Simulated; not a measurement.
# Ca2N2Zn2P2, r2SCAN: a self-consistent calculation at fixed positions

Program: an electronic-structure code (development build), plane waves with its own PAW datasets. The cell is a known structure type with other elements put in, at an estimated volume. It was generated, and needn't be a real material.

## Input

Lengths are in Å, energies in eV and positions fractional. Keys for the starting density, mixing and convergence are left out.

```yaml
crystal:
  lattice:
    - [3.896447, 0.0, 0.0]
    - [0.0, 3.896447, 0.0]
    - [0.0, 0.0, 8.70942]
  atoms:
    - { symbol: Ca, position: [0.25, 0.25, 0.3424] }
    - { symbol: Ca, position: [0.75, 0.75, 0.6576] }
    - { symbol: "N", position: [0.25, 0.75, 0.5] }
    - { symbol: "N", position: [0.75, 0.25, 0.5] }
    - { symbol: Zn, position: [0.25, 0.75, 0.0] }
    - { symbol: Zn, position: [0.75, 0.25, 0.0] }
    - { symbol: P, position: [0.75, 0.75, 0.1642] }
    - { symbol: P, position: [0.25, 0.25, 0.8358] }
kpoints:
  mp_grid: { grid: [5, 5, 2], shift: [0.0, 0.0, 0.5] }
magnetization:
  spin_polarized: false
scf:
  occupations: { method: gaussian, width: 0.1309 }
  lower_state_search: "off"
hamiltonian:
  pseudopotentials: { kind: paw }
  xc: r2scan
basis:
  ecutwfc: 500
```

## Result

- Free energy: -12582.8991 eV per cell, -1572.8624 eV per atom (its zero depends on the PAW datasets)
- Energy extrapolated to zero smearing: -12582.8687 eV per cell
- Valence electrons: 64
- k-points at the start of the run: 6
- Spin: not polarised

Electrons near each atom are the smooth valence density's integral over a sphere (radii in Å: Ca 1.40, N 1.02, Zn 1.40, P 1.39). The spheres may overlap, only waves up to 11 Å⁻¹ are summed, and the values aren't ionic charges.

| Atom | Electrons |
|---|---|
| Ca 1 | 8.59 |
| Ca 2 | 8.59 |
| N 3 | 4.48 |
| N 4 | 4.48 |
| Zn 5 | 11.57 |
| Zn 6 | 11.57 |
| P 7 | 4.59 |
| P 8 | 4.59 |

Long-wave Fourier components of the smooth valence density, as its integral over the cell times exp(-iG·r), in electrons:

| h k l | d, Å | Re | Im |
|---|---|---|---|
| 0 0 1 | 8.709 | 7.57 | 0.00 |
| 0 0 2 | 4.355 | 19.6 | 0.00 |
| 0 1 1 | 3.557 | -6.43 | 0.00 |
| 0 1 -1 | 3.557 | 6.43 | 0.00 |
| 1 0 1 | 3.557 | -6.43 | 0.00 |
| 1 0 -1 | 3.557 | 6.43 | 0.00 |
| 0 1 2 | 2.904 | 13.0 | 0.00 |
| 0 1 -2 | 2.904 | -13.0 | 0.00 |
| 1 0 2 | 2.904 | 13.0 | 0.00 |
| 1 0 -2 | 2.904 | -13.0 | 0.00 |
| 0 0 3 | 2.903 | 17.7 | 0.00 |
| 1 1 0 | 2.755 | 9.06 | 0.00 |
| 1 -1 0 | 2.755 | -9.06 | 0.00 |
| 1 1 1 | 2.627 | 13.8 | 0.00 |

This state isn't known to be the ground state.
